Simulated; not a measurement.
# Sb3, HSE06 with spin-orbit coupling: a self-consistent calculation at fixed positions

Program: an electronic-structure code (development build), plane waves with its own PAW datasets. The cell is a known structure type with other elements put in, at an estimated volume. It was generated, and needn't be a real material.

## Input

Lengths are in Å, energies in eV and positions fractional. Keys for the starting density, mixing and convergence are left out.

```yaml
crystal:
  lattice:
    - [0.0, 4.534506, 0.0]
    - [4.048489, -2.267253, 0.0]
    - [-0.124731, 0.0, -3.78387]
  atoms:
    - { symbol: Sb, position: [0.324, 0.648, 0.325] }
    - { symbol: Sb, position: [0.676, 0.352, 0.675] }
    - { symbol: Sb, position: [0.0, 0.0, 0.0] }
kpoints:
  mp_grid: { grid: [3, 3, 3], shift: [0, 0, 0] }
magnetization:
  noncollinear: true
  spin_orbit: true
scf:
  occupations: { method: fermi_dirac, width: 0.0615 }
hamiltonian:
  pseudopotentials: { kind: paw_fr }
  xc: hse06
basis:
  ecutwfc: 420
```

## Result

The hybrid ran on the mesh above. Its free energy and density were then corrected to a 5×5×5 mesh, by adding the change that a PBE run showed between the two meshes.

- Free energy: -19458.6232 eV per cell, -6486.2077 eV per atom (its zero depends on the PAW datasets)
- Valence electrons: 45
- k-points at the start of the run: 10
- Spin: spinor wavefunctions, with every site's spin moment under 0.01 μB

Electrons near each atom are the smooth valence density's integral over a sphere (radii in Å: Sb 1.40). The spheres may overlap, only waves up to 11 Å⁻¹ are summed, and the values aren't ionic charges.

| Atom | Electrons |
|---|---|
| Sb 1 | 13.18 |
| Sb 2 | 13.18 |
| Sb 3 | 13.19 |

Long-wave Fourier components of the smooth valence density, as its integral over the cell times exp(-iG·r), in electrons:

| h k l | d, Å | Re | Im |
|---|---|---|---|
| 0 1 0 | 4.046 | -2.12 | 0.00 |
| 1 0 0 | 3.956 | 1.11 | 0.00 |
| 1 -1 0 | 3.956 | 1.11 | 0.00 |
| 0 0 1 | 3.784 | 0.95 | 0.00 |
| 0 1 -1 | 2.810 | 0.96 | 0.00 |
| 1 0 -1 | 2.757 | 24.7 | 0.00 |
| 1 -1 1 | 2.757 | 24.7 | 0.00 |
| 0 1 1 | 2.719 | 24.1 | 0.00 |
| 1 0 1 | 2.713 | -1.51 | 0.00 |
| 1 -1 -1 | 2.713 | -1.51 | 0.00 |
| 1 1 0 | 2.318 | 20.5 | 0.00 |
| 1 -2 0 | 2.318 | 20.5 | 0.00 |
| 2 -1 0 | 2.267 | 20.3 | 0.00 |
| 0 2 0 | 2.023 | 2.55 | 0.00 |

This state isn't known to be the ground state.
